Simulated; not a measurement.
# Se4Na4K4, PBE: a self-consistent calculation at fixed positions

Program: an electronic-structure code (development build), plane waves with its own PAW datasets. The cell is a crystal's, with a point defect. It was generated, and needn't be a real material. It carries a charge of +1 e.

## Input

Lengths are in Å, energies in eV and positions fractional. Keys for the starting density, mixing and convergence are left out.

```yaml
crystal:
  lattice:
    - [8.023592, -0.021884, 0.013718]
    - [-0.013074, 4.789684, 0.007509]
    - [0.014718, 0.013486, 8.627947]
  atoms:
    - { symbol: Se, position: [0.246307, 0.275775, 0.389507] }
    - { symbol: Se, position: [0.284946, 0.726805, 0.904154] }
    - { symbol: Se, position: [0.735287, 0.22308, 0.120954] }
    - { symbol: Se, position: [0.771919, 0.778593, 0.613137] }
    - { symbol: Na, position: [0.342344, 0.254355, 0.070458] }
    - { symbol: Na, position: [0.127939, 0.734843, 0.585033] }
    - { symbol: K, position: [0.859049, 0.284504, 0.427185] }
    - { symbol: Na, position: [0.638316, 0.734913, 0.898965] }
    - { symbol: K, position: [0.472282, 0.268903, 0.680208] }
    - { symbol: Na, position: [0.007761, 0.734681, 0.205086] }
    - { symbol: K, position: [0.002655, 0.259244, 0.822873] }
    - { symbol: K, position: [0.527967, 0.708273, 0.34369] }
kpoints:
  mp_grid: { grid: [3, 4, 2], shift: [0.5, 0.5, 0.5] }
magnetization:
  spin_polarized: true
scf:
  occupations: { method: fermi_dirac, width: 0.0144 }
hamiltonian:
  pseudopotentials: { kind: paw }
  xc: pbe
total_charge: 1
basis:
  ecutwfc: 420
```

## Result

- Free energy: -33988.8119 eV per cell, -2832.4010 eV per atom (its zero depends on the PAW datasets)
- Energy extrapolated to zero smearing: -33988.8070 eV per cell
- Valence electrons: 135
- k-points at the start of the run: 12
- Spin: collinear
- Total spin moment of the cell: about 1.0 μB

Electrons near each atom are the smooth valence density's integral over a sphere (radii in Å: Se 1.40, Na 1.40, K 1.40). The spheres may overlap, only waves up to 11 Å⁻¹ are summed, and the values aren't ionic charges. The spin moments are the program's own, from other spheres that don't overlap.

| Atom | Electrons | Spin moment, μB |
|---|---|---|
| Se 1 | 14.95 | 0.16 |
| Se 2 | 14.98 | 0.11 |
| Se 3 | 14.89 | 0.26 |
| Se 4 | 15.04 | 0.10 |
| Na 5 | 8.30 | 0.00 |
| Na 6 | 8.27 | 0.00 |
| K 7 | 7.96 | 0.01 |
| Na 8 | 8.30 | 0.00 |
| K 9 | 7.85 | 0.00 |
| Na 10 | 8.13 | 0.00 |
| K 11 | 7.83 | 0.00 |
| K 12 | 7.86 | 0.00 |

Long-wave Fourier components of the smooth valence density, as the integral over the cell of the density times exp(-iG·r), in electrons:

| h k l | d, Å | Re | Im |
|---|---|---|---|
| 0 0 1 | 8.628 | -1.81 | 0.23 |
| 1 0 0 | 8.024 | -0.82 | -0.82 |
| 1 0 1 | 5.886 | -9.68 | -4.42 |
| 1 0 -1 | 5.865 | -10.1 | -0.85 |
| 0 1 0 | 4.790 | -6.31 | 1.66 |
| 0 0 2 | 4.314 | 7.41 | 1.18 |
| 0 1 1 | 4.193 | -21.5 | -0.27 |
| 0 1 -1 | 4.182 | 25.2 | -2.77 |
| 1 -1 0 | 4.122 | 4.82 | 5.95 |
| 1 1 0 | 4.103 | -2.88 | 8.91 |
| 2 0 0 | 4.012 | -30.0 | 3.40 |
| 1 0 2 | 3.805 | 25.0 | -11.0 |
| 1 0 -2 | 3.794 | -31.9 | 0.16 |
| 1 -1 -1 | 3.721 | -16.2 | 0.73 |

This state isn't known to be the ground state.
